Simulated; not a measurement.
# Ir4Th2, PBE0: a self-consistent calculation at fixed positions

Program: an electronic-structure code (development build), plane waves with its own PAW datasets. The cell is a known structure type with other elements put in, at an estimated volume. It was generated, and needn't be a real material.

## Input

Lengths are in Å, energies in eV and positions fractional. Keys for the starting density, mixing and convergence are left out.

```yaml
crystal:
  lattice:
    - [0.0, 3.899822, 3.899822]
    - [3.899822, 0.0, 3.899822]
    - [3.899822, 3.899822, 0.0]
  atoms:
    - { symbol: Ir, position: [0.625, 0.625, 0.625], spin: 1.0 }
    - { symbol: Ir, position: [0.125, 0.625, 0.625], spin: -1.0 }
    - { symbol: Ir, position: [0.625, 0.625, 0.125], spin: 1.0 }
    - { symbol: Ir, position: [0.625, 0.125, 0.625], spin: -1.0 }
    - { symbol: Th, position: [0.0, 0.0, 0.0] }
    - { symbol: Th, position: [0.25, 0.25, 0.25] }
kpoints:
  mp_grid: { grid: [2, 2, 2], shift: [0, 0, 0] }
magnetization:
  spin_polarized: true
scf:
  occupations: { method: fermi_dirac }
hamiltonian:
  pseudopotentials: { kind: paw }
  xc: pbe0
basis:
  ecutwfc: 420
```

## Result

The hybrid ran on the mesh above. Its free energy and density were then corrected to a 4×4×4 mesh, by adding the change that a PBE run showed between the two meshes.

- Free energy: -74206.9152 eV per cell, -12367.8192 eV per atom (its zero depends on the PAW datasets)
- Valence electrons: 92
- k-points at the start of the run: 5
- Spin: collinear
- Total spin moment of the cell: about -1.5 μB

Electrons near each atom are the smooth valence density's integral over a sphere (radii in Å: Ir 1.40, Th 1.40). The spheres may overlap, only waves up to 11 Å⁻¹ are summed, and the values aren't ionic charges. The spin moments are the program's own, from other spheres that don't overlap.

| Atom | Electrons | Spin moment, μB |
|---|---|---|
| Ir 1 | 16.05 | 0.01 |
| Ir 2 | 16.05 | -0.02 |
| Ir 3 | 16.05 | 0.01 |
| Ir 4 | 16.05 | -0.02 |
| Th 5 | 8.54 | -0.32 |
| Th 6 | 8.54 | -0.32 |

Long-wave Fourier components of the smooth valence density, as its integral over the cell times exp(-iG·r), in electrons:

| h k l | d, Å | Re | Im |
|---|---|---|---|
| 0 1 0 | 4.503 | -11.9 | 11.9 |
| 1 0 0 | 4.503 | -11.9 | 11.9 |
| 1 1 1 | 4.503 | -11.9 | -11.9 |
| 0 0 1 | 4.503 | -11.9 | 11.9 |
| 0 1 -1 | 2.758 | 6.01 | 0.00 |
| 1 0 -1 | 2.758 | 6.01 | 0.00 |
| 1 1 2 | 2.758 | 6.05 | 0.00 |
| 1 2 1 | 2.758 | 6.01 | 0.00 |
| 1 -1 0 | 2.758 | 6.00 | 0.00 |
| 2 1 1 | 2.758 | 6.01 | 0.00 |
| 0 1 2 | 2.352 | 12.5 | 12.5 |
| 0 2 1 | 2.352 | 12.5 | 12.5 |
| 1 0 2 | 2.352 | 12.5 | 12.5 |
| 1 1 -1 | 2.352 | 12.5 | -12.5 |

This state isn't known to be the ground state.
